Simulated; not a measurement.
# Zn2P2O6, a composed functional: a self-consistent calculation at fixed positions

Program: an electronic-structure code (development build), plane waves with its own PAW datasets. The cell is a known structure type with other elements put in, then strained and with its atoms displaced. It was generated, and needn't be a real material.

## Input

Lengths are in Å, energies in eV and positions fractional. Keys for the starting density, mixing and convergence are left out.

```yaml
crystal:
  lattice:
    - [4.919825, -0.132788, 0.089903]
    - [-2.574911, 4.319632, -0.118535]
    - [-2.401472, 1.392681, 5.20198]
  atoms:
    - { symbol: Zn, position: [0.994716, 0.002424, 0.993139] }
    - { symbol: Zn, position: [0.505453, 0.499021, 0.507597] }
    - { symbol: P, position: [0.264021, 0.74432, 0.75412] }
    - { symbol: P, position: [0.755611, 0.2486, 0.248328] }
    - { symbol: O, position: [0.522999, 0.745793, 0.739767] }
    - { symbol: O, position: [0.266848, 0.029178, 0.755229] }
    - { symbol: O, position: [0.974425, 0.472452, 0.75634] }
    - { symbol: O, position: [0.475013, 0.247353, 0.250134] }
    - { symbol: O, position: [0.748341, 0.960826, 0.252465] }
    - { symbol: O, position: [0.024499, 0.533453, 0.243903] }
kpoints:
  mp_grid: { grid: [5, 4, 4], shift: [0.5, 0.5, 0.5] }
magnetization:
  spin_polarized: false
scf:
  occupations: { method: fermi_dirac }
  lower_state_search: "off"
hamiltonian:
  pseudopotentials: { kind: paw }
  xc:
    exchange: { pbe: { weight: 1.0, kappa: 1.126, mu: 0.1469 } }
    correlation: pbe
basis:
  ecutwfc: 420
```

## Result

- Free energy: -11426.5177 eV per cell, -1142.6518 eV per atom (its zero depends on the PAW datasets)
- Energy extrapolated to zero smearing: -11426.4808 eV per cell
- Valence electrons: 70
- k-points at the start of the run: 40
- Spin: not polarised

Electrons near each atom are the smooth valence density's integral over a sphere (radii in Å: Zn 1.40, P 1.39, O 0.95). The spheres may overlap, only waves up to 11 Å⁻¹ are summed, and the values aren't ionic charges.

| Atom | Electrons |
|---|---|
| Zn 1 | 11.15 |
| Zn 2 | 11.17 |
| P 3 | 11.47 |
| P 4 | 11.16 |
| O 5 | 6.16 |
| O 6 | 5.98 |
| O 7 | 6.08 |
| O 8 | 6.04 |
| O 9 | 5.98 |
| O 10 | 6.09 |

Long-wave Fourier components of the smooth valence density, as its integral over the cell times exp(-iG·r), in electrons:

| h k l | d, Å | Re | Im |
|---|---|---|---|
| 0 0 1 | 5.267 | 0.30 | 0.90 |
| 1 -1 -1 | 4.146 | 0.03 | 0.06 |
| 0 1 0 | 4.136 | -0.18 | 0.28 |
| 1 0 0 | 4.034 | -0.72 | 0.64 |
| 1 -1 0 | 3.893 | 6.91 | 0.12 |
| 0 1 1 | 3.690 | 7.65 | -0.69 |
| 1 0 -1 | 3.659 | 7.71 | 0.45 |
| 0 1 -1 | 2.941 | 24.7 | -0.09 |
| 1 0 1 | 2.883 | 26.0 | -0.93 |
| 1 -1 -2 | 2.857 | 24.6 | 0.37 |
| 0 0 2 | 2.633 | -11.4 | -0.14 |
| 1 -1 1 | 2.618 | -0.88 | 0.43 |
| 1 -2 -1 | 2.511 | 6.93 | 0.64 |
| 1 0 -2 | 2.499 | 0.31 | -1.33 |

This state isn't known to be the ground state.
